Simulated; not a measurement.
# Ba2Co2O6, r2SCAN +U: a self-consistent calculation at fixed positions

Program: an electronic-structure code (development build), plane waves with its own PAW datasets. The cell is a known structure type with other elements put in, at an estimated volume. It was generated, and needn't be a real material.

## Input

Lengths are in Å, energies in eV and positions fractional. Keys for the starting density, mixing and convergence are left out.

```yaml
crystal:
  lattice:
    - [-3.90613228, 2.77491972, 2.78128301]
    - [0.0, -2.77491972, 2.78128301]
    - [-3.90613228, -2.77491972, -2.78128301]
  atoms:
    - { symbol: Ba, position: [0.0, 0.0, 0.0] }
    - { symbol: Ba, position: [0.5, 0.0, 0.5] }
    - { symbol: Co, position: [0.005, 0.51, 0.495], spin: 3.0 }
    - { symbol: Co, position: [0.505, 0.51, 0.995], spin: 3.0 }
    - { symbol: O, position: [0.245, 0.49, 0.755] }
    - { symbol: O, position: [0.745, 0.49, 0.255] }
    - { symbol: O, position: [0.495, 0.984, 0.005] }
    - { symbol: O, position: [0.995, 0.984, 0.505] }
    - { symbol: O, position: [0.242, 0.49, 0.258] }
    - { symbol: O, position: [0.742, 0.49, 0.758] }
kpoints:
  mp_grid: { grid: [3, 5, 3], shift: [0.5, 0.5, 0.5] }
magnetization:
  spin_polarized: true
  magnetic_field: 140.82
scf:
  occupations: { method: gaussian, width: 0.276 }
hamiltonian:
  pseudopotentials: { kind: paw }
  xc: r2scan
  hubbard:
    projectors: all-electron-ortho-atomic
    sites: [{ species: Co, l: d, u: 6.54, j: 0.78 }]
basis:
  ecutwfc: 500
```

## Result

- Free energy: -25601.3691 eV per cell, -2560.1369 eV per atom (its zero depends on the PAW datasets)
- Energy extrapolated to zero smearing: -25601.2847 eV per cell
- Valence electrons: 90
- k-points at the start of the run: 23 (the crystal's symmetry wasn't imposed)
- Spin: collinear
- Total spin moment of the cell: about 2.0 μB

Electrons near each atom are the smooth valence density's integral over a sphere (radii in Å: Ba 1.40, Co 1.39, O 0.95). The spheres may overlap, only waves up to 11 Å⁻¹ are summed, and the values aren't ionic charges. The spin moments are the program's own, from other spheres that don't overlap.

| Atom | Electrons | Spin moment, μB |
|---|---|---|
| Ba 1 | 7.46 | 0.00 |
| Ba 2 | 7.46 | 0.00 |
| Co 3 | 17.30 | 2.15 |
| Co 4 | 17.30 | 2.15 |
| O 5 | 5.65 | -0.44 |
| O 6 | 5.65 | -0.46 |
| O 7 | 5.66 | -0.42 |
| O 8 | 5.66 | -0.42 |
| O 9 | 5.66 | -0.43 |
| O 10 | 5.66 | -0.43 |

Long-wave Fourier components of the smooth valence density, as its integral over the cell times exp(-iG·r), in electrons:

| h k l | d, Å | Re | Im |
|---|---|---|---|
| 1 0 -1 | 3.929 | -27.4 | 1.49 |
| 0 1 0 | 3.929 | -27.4 | 1.49 |
| 1 0 1 | 3.906 | -27.4 | 0.00 |
| 0 1 -1 | 3.207 | -0.02 | 0.00 |
| 1 1 0 | 3.207 | -0.02 | 0.00 |
| 1 1 -1 | 2.781 | 21.1 | -4.74 |
| 1 -1 -1 | 2.775 | 21.0 | 0.00 |
| 0 0 2 | 2.770 | 21.0 | 2.37 |
| 2 0 0 | 2.770 | 21.0 | -2.37 |
| 1 1 1 | 2.770 | 21.0 | -2.37 |
| 1 -1 1 | 2.770 | 21.0 | 2.37 |
| 1 0 -2 | 2.483 | -0.03 | 0.01 |
| 2 0 -1 | 2.483 | -0.03 | 0.01 |
| 1 0 2 | 2.472 | -0.03 | 0.01 |

This state isn't known to be the ground state.
